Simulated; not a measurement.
# K2In2Te3, a composed functional: a self-consistent calculation at fixed positions

Program: an electronic-structure code (development build), plane waves with its own PAW datasets. The cell is a crystal's, with a point defect. It was generated, and needn't be a real material.

## Input

Lengths are in Å, energies in eV and positions fractional. Keys for the starting density, mixing and convergence are left out.

```yaml
crystal:
  lattice:
    - [-4.084149, 4.194689, 3.664845]
    - [4.057192, -4.185457, 3.622291]
    - [4.188952, 4.290261, -3.653989]
  atoms:
    - { symbol: K, position: [0.280527, 0.265123, 0.016966] }
    - { symbol: K, position: [0.781672, 0.757636, 0.022673] }
    - { symbol: In, position: [0.740387, 0.244848, 0.473804] }
    - { symbol: In, position: [0.226259, 0.709498, 0.479003] }
    - { symbol: Te, position: [0.279646, 0.75914, 0.131925] }
    - { symbol: Te, position: [0.852392, 0.661683, 0.500403] }
    - { symbol: Te, position: [0.641392, 0.145923, 0.82825] }
kpoints:
  mp_grid: { grid: [3, 4, 3], shift: [0.0, 0.5, 0.5] }
magnetization:
  spin_polarized: false
scf:
  occupations: { method: fermi_dirac, width: 0.0104 }
  lower_state_search: "off"
hamiltonian:
  pseudopotentials: { kind: paw }
  xc: { exchange: { pbe: 0.62, rpw86: 0.38 }, correlation: pbesol }
basis:
  ecutwfc: 420
```

## Result

- Free energy: -35377.2753 eV per cell, -5053.8965 eV per atom (its zero depends on the PAW datasets)
- Energy extrapolated to zero smearing: -35377.2738 eV per cell
- Valence electrons: 92
- k-points at the start of the run: 18
- Spin: not polarised

Electrons near each atom are the smooth valence density's integral over a sphere (radii in Å: K 1.40, In 1.40, Te 1.40). The spheres may overlap, only waves up to 11 Å⁻¹ are summed, and the values aren't ionic charges.

| Atom | Electrons |
|---|---|
| K 1 | 7.85 |
| K 2 | 7.84 |
| In 3 | 11.48 |
| In 4 | 11.62 |
| Te 5 | 14.19 |
| Te 6 | 14.35 |
| Te 7 | 14.15 |

Long-wave Fourier components of the smooth valence density, as its integral over the cell times exp(-iG·r), in electrons:

| h k l | d, Å | Re | Im |
|---|---|---|---|
| 0 0 1 | 5.988 | -5.05 | -3.07 |
| 1 -1 0 | 5.839 | -29.5 | -12.2 |
| 1 0 0 | 5.535 | -1.88 | 8.14 |
| 0 1 -1 | 5.520 | -5.72 | -14.1 |
| 1 0 -1 | 5.481 | 3.64 | -9.08 |
| 0 1 0 | 5.439 | -0.80 | 13.8 |
| 1 -1 1 | 4.242 | 14.7 | 9.04 |
| 1 -1 -1 | 4.122 | 11.7 | 9.97 |
| 1 1 -1 | 3.643 | 2.10 | 7.94 |
| 0 1 -2 | 3.378 | -29.3 | 7.92 |
| 1 0 1 | 3.375 | -25.5 | -15.9 |
| 1 0 -2 | 3.338 | 27.6 | 7.86 |
| 2 -1 0 | 3.331 | 20.4 | -0.80 |
| 0 1 1 | 3.323 | 24.9 | -0.01 |

This state isn't known to be the ground state.
